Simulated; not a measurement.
# Se4Pt2Rb4, a composed functional: a self-consistent calculation at fixed positions

Program: an electronic-structure code (development build), plane waves with its own PAW datasets. The cell is a slab in vacuum. It was generated, and needn't be a real material.

## Input

Lengths are in Å, energies in eV and positions fractional. Keys for the starting density, mixing and convergence are left out.

```yaml
crystal:
  lattice:
    - [6.748171, 0.0, 0.0]
    - [-1.060225, -3.555899, 0.0]
    - [0.0, 0.0, 26.89630017]
  atoms:
    - { symbol: Se, position: [0.978192, 0.20701, 0.43235237] }
    - { symbol: Se, position: [0.306853, 0.83351, 0.66338411] }
    - { symbol: Se, position: [0.2892, 0.370722, 0.34230917] }
    - { symbol: Se, position: [0.582057, 0.988042, 0.56426414] }
    - { symbol: Pt, position: [0.144238, 0.788213, 0.38203206] }
    - { symbol: Pt, position: [0.450958, 0.407077, 0.61589909] }
    - { symbol: Rb, position: [0.76361, 0.114639, 0.3160286] }
    - { symbol: Rb, position: [0.024873, 0.694639, 0.53907997] }
    - { symbol: Rb, position: [0.555195, 0.497738, 0.45945874] }
    - { symbol: Rb, position: [0.827888, 0.113608, 0.6839714] }
kpoints:
  mp_grid: { grid: [3, 5, 1], shift: [0.0, 0.0, 0.0] }
magnetization:
  spin_polarized: false
scf:
  occupations: { method: fermi_dirac }
  lower_state_search: "off"
hamiltonian:
  pseudopotentials: { kind: paw }
  xc:
    exchange: { pbe: { weight: 1.0, kappa: 1.106, mu: 0.2194 } }
    correlation: { pbe: { weight: 1.0, beta: 0.0438 } }
efield:
  axis: 3
  dipole_correction: true
  amplitude: -0.038
basis:
  ecutwfc: 420
```

## Result

- Free energy: -60136.8236 eV per cell, -6013.6824 eV per atom (its zero depends on the PAW datasets)
- Energy extrapolated to zero smearing: -60136.8221 eV per cell
- Valence electrons: 136
- k-points at the start of the run: 8
- Spin: not polarised

Electrons near each atom are the smooth valence density's integral over a sphere (radii in Å: Se 1.40, Pt 1.40, Rb 1.40). The spheres may overlap, only waves up to 11 Å⁻¹ are summed, and the values aren't ionic charges.

| Atom | Electrons |
|---|---|
| Se 1 | 15.15 |
| Se 2 | 15.17 |
| Se 3 | 15.34 |
| Se 4 | 15.20 |
| Pt 5 | 17.22 |
| Pt 6 | 17.15 |
| Rb 7 | 7.46 |
| Rb 8 | 7.47 |
| Rb 9 | 7.48 |
| Rb 10 | 7.46 |

Long-wave Fourier components of the smooth valence density, as the integral over the cell of the density times exp(-iG·r), in electrons:

| h k l | d, Å | Re | Im |
|---|---|---|---|
| 0 0 1 | 26.896 | -97.1 | -0.25 |
| 0 0 2 | 13.448 | 14.7 | 1.13 |
| 0 0 3 | 8.965 | 44.2 | -1.73 |
| 0 0 4 | 6.724 | -46.1 | 0.55 |
| 1 0 0 | 6.467 | -8.04 | -21.5 |
| 1 0 1 | 6.288 | -0.54 | -10.7 |
| 1 0 -1 | 6.288 | 11.0 | 35.7 |
| 1 0 2 | 5.828 | 11.2 | 45.8 |
| 1 0 -2 | 5.828 | -8.30 | -28.0 |
| 0 0 5 | 5.379 | 14.5 | 2.28 |
| 1 0 3 | 5.245 | -17.3 | -63.9 |
| 1 0 -3 | 5.245 | 2.25 | 7.19 |
| 1 0 4 | 4.661 | 13.0 | 50.7 |
| 1 0 -4 | 4.661 | 3.60 | 9.78 |

This state isn't known to be the ground state.
